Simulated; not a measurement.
# Pb2O2Tm, BLYP: a self-consistent calculation at fixed positions

Program: an electronic-structure code (development build), plane waves with its own PAW datasets. The cell is a known structure type with other elements put in, at an estimated volume. It was generated, and needn't be a real material.

## Input

Lengths are in Å, energies in eV and positions fractional. Keys for the starting density, mixing and convergence are left out.

```yaml
crystal:
  lattice:
    - [0.0, 3.897844, 0.0]
    - [3.897844, 0.0, 0.0]
    - [1.948922, 1.948922, -6.479792]
  atoms:
    - { symbol: Pb, position: [0.15, 0.15, 0.7] }
    - { symbol: Pb, position: [0.85, 0.85, 0.3] }
    - { symbol: O, position: [0.75, 0.25, 0.5] }
    - { symbol: O, position: [0.25, 0.75, 0.5] }
    - { symbol: Tm, position: [0.5, 0.5, 0.0] }
kpoints:
  mp_grid: { grid: [5, 5, 3], shift: [0.0, 0.0, 0.5] }
magnetization:
  spin_polarized: false
scf:
  occupations: { method: fermi_dirac }
  lower_state_search: "off"
hamiltonian:
  pseudopotentials: { kind: paw }
  xc: blyp
basis:
  ecutwfc: 420
```

## Result

- Free energy: -37940.8396 eV per cell, -7588.1679 eV per atom (its zero depends on the PAW datasets)
- Energy extrapolated to zero smearing: -37940.6554 eV per cell
- Valence electrons: 63
- k-points at the start of the run: 24
- Spin: not polarised

Electrons near each atom are the smooth valence density's integral over a sphere (radii in Å: Pb 1.40, O 0.95, Tm 1.40). The spheres may overlap, only waves up to 11 Å⁻¹ are summed, and the values aren't ionic charges.

| Atom | Electrons |
|---|---|
| Pb 1 | 12.05 |
| Pb 2 | 12.05 |
| O 3 | 5.63 |
| O 4 | 5.63 |
| Tm 5 | 20.93 |

Long-wave Fourier components of the smooth valence density, as its integral over the cell times exp(-iG·r), in electrons:

| h k l | d, Å | Re | Im |
|---|---|---|---|
| 0 0 1 | 6.480 | 2.02 | 0.00 |
| 0 1 0 | 3.733 | -6.84 | 0.00 |
| 0 1 1 | 3.733 | -6.84 | 0.00 |
| 1 0 0 | 3.733 | -6.84 | 0.00 |
| 1 0 1 | 3.733 | -6.84 | 0.00 |
| 0 0 2 | 3.240 | 12.9 | 0.00 |
| 0 1 2 | 2.894 | -29.2 | 0.00 |
| 0 1 -1 | 2.894 | -29.2 | 0.00 |
| 1 0 2 | 2.894 | -29.2 | 0.00 |
| 1 0 -1 | 2.894 | -29.2 | 0.00 |
| 1 1 1 | 2.756 | 20.1 | 0.00 |
| 1 -1 0 | 2.756 | 20.1 | 0.00 |
| 1 1 0 | 2.536 | 18.5 | 0.00 |
| 1 1 2 | 2.536 | 18.5 | 0.00 |

This state isn't known to be the ground state.
